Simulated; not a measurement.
# W2Cl8Se2, r2SCAN: a self-consistent calculation at fixed positions

Program: an electronic-structure code (development build), plane waves with its own PAW datasets. The cell is a known structure type with other elements put in, at an estimated volume. It was generated, and needn't be a real material.

## Input

Lengths are in Å, energies in eV and positions fractional. Keys for the starting density, mixing and convergence are left out.

```yaml
crystal:
  lattice:
    - [8.326668, 0.0, 0.0]
    - [-2.219955, 5.711563, 0.0]
    - [-1.720023, -0.142171, 6.746442]
  atoms:
    - { symbol: W, position: [0.7827, 0.1353, 0.2467] }
    - { symbol: W, position: [0.2173, 0.8647, 0.7533] }
    - { symbol: Cl, position: [0.5299, 0.0807, 0.2646] }
    - { symbol: Cl, position: [0.4701, 0.9193, 0.7354] }
    - { symbol: Cl, position: [0.0823, 0.1162, 0.3475] }
    - { symbol: Cl, position: [0.9177, 0.8838, 0.6525] }
    - { symbol: Se, position: [0.7067, 0.3079, 0.9685] }
    - { symbol: Se, position: [0.2933, 0.6921, 0.0315] }
    - { symbol: Cl, position: [0.7135, 0.4502, 0.4478] }
    - { symbol: Cl, position: [0.2865, 0.5498, 0.5522] }
    - { symbol: Cl, position: [0.8963, 0.7507, 0.1564] }
    - { symbol: Cl, position: [0.1037, 0.2493, 0.8436] }
kpoints:
  mp_grid: { grid: [3, 3, 3], shift: [0.5, 0.5, 0.5] }
magnetization:
  spin_polarized: false
scf:
  occupations: { method: fermi_dirac }
  lower_state_search: "off"
hamiltonian:
  pseudopotentials: { kind: paw }
  xc: r2scan
basis:
  ecutwfc: 500
```

## Result

- Free energy: -40415.5293 eV per cell, -3367.9608 eV per atom (its zero depends on the PAW datasets)
- Energy extrapolated to zero smearing: -40415.4199 eV per cell
- Valence electrons: 116
- k-points at the start of the run: 14
- Spin: not polarised

Electrons near each atom are the smooth valence density's integral over a sphere (radii in Å: W 1.40, Cl 1.28, Se 1.40). The spheres may overlap, only waves up to 11 Å⁻¹ are summed, and the values aren't ionic charges.

| Atom | Electrons |
|---|---|
| W 1 | 12.63 |
| W 2 | 12.63 |
| Cl 3 | 6.53 |
| Cl 4 | 6.53 |
| Cl 5 | 6.22 |
| Cl 6 | 6.22 |
| Se 7 | 15.14 |
| Se 8 | 15.14 |
| Cl 9 | 6.15 |
| Cl 10 | 6.15 |
| Cl 11 | 6.13 |
| Cl 12 | 6.13 |

Long-wave Fourier components of the smooth valence density, as the integral over the cell of the density times exp(-iG·r), in electrons:

| h k l | d, Å | Re | Im |
|---|---|---|---|
| 1 0 0 | 7.538 | 2.91 | 0.00 |
| 0 0 1 | 6.746 | 16.4 | 0.00 |
| 1 0 -1 | 5.754 | -28.1 | 0.00 |
| 0 1 0 | 5.710 | 12.2 | 0.00 |
| 1 -1 0 | 5.617 | -29.7 | 0.00 |
| 1 -1 -1 | 4.694 | -29.7 | 0.00 |
| 1 0 1 | 4.520 | 16.8 | 0.00 |
| 0 1 -1 | 4.405 | 8.45 | 0.00 |
| 0 1 1 | 4.314 | -17.3 | 0.00 |
| 1 -1 1 | 4.018 | -13.6 | 0.00 |
| 1 1 0 | 3.927 | 36.0 | 0.00 |
| 2 -1 0 | 3.837 | 38.9 | 0.00 |
| 2 0 0 | 3.769 | -30.3 | 0.00 |
| 2 -1 -1 | 3.721 | 16.5 | 0.00 |

This state isn't known to be the ground state.
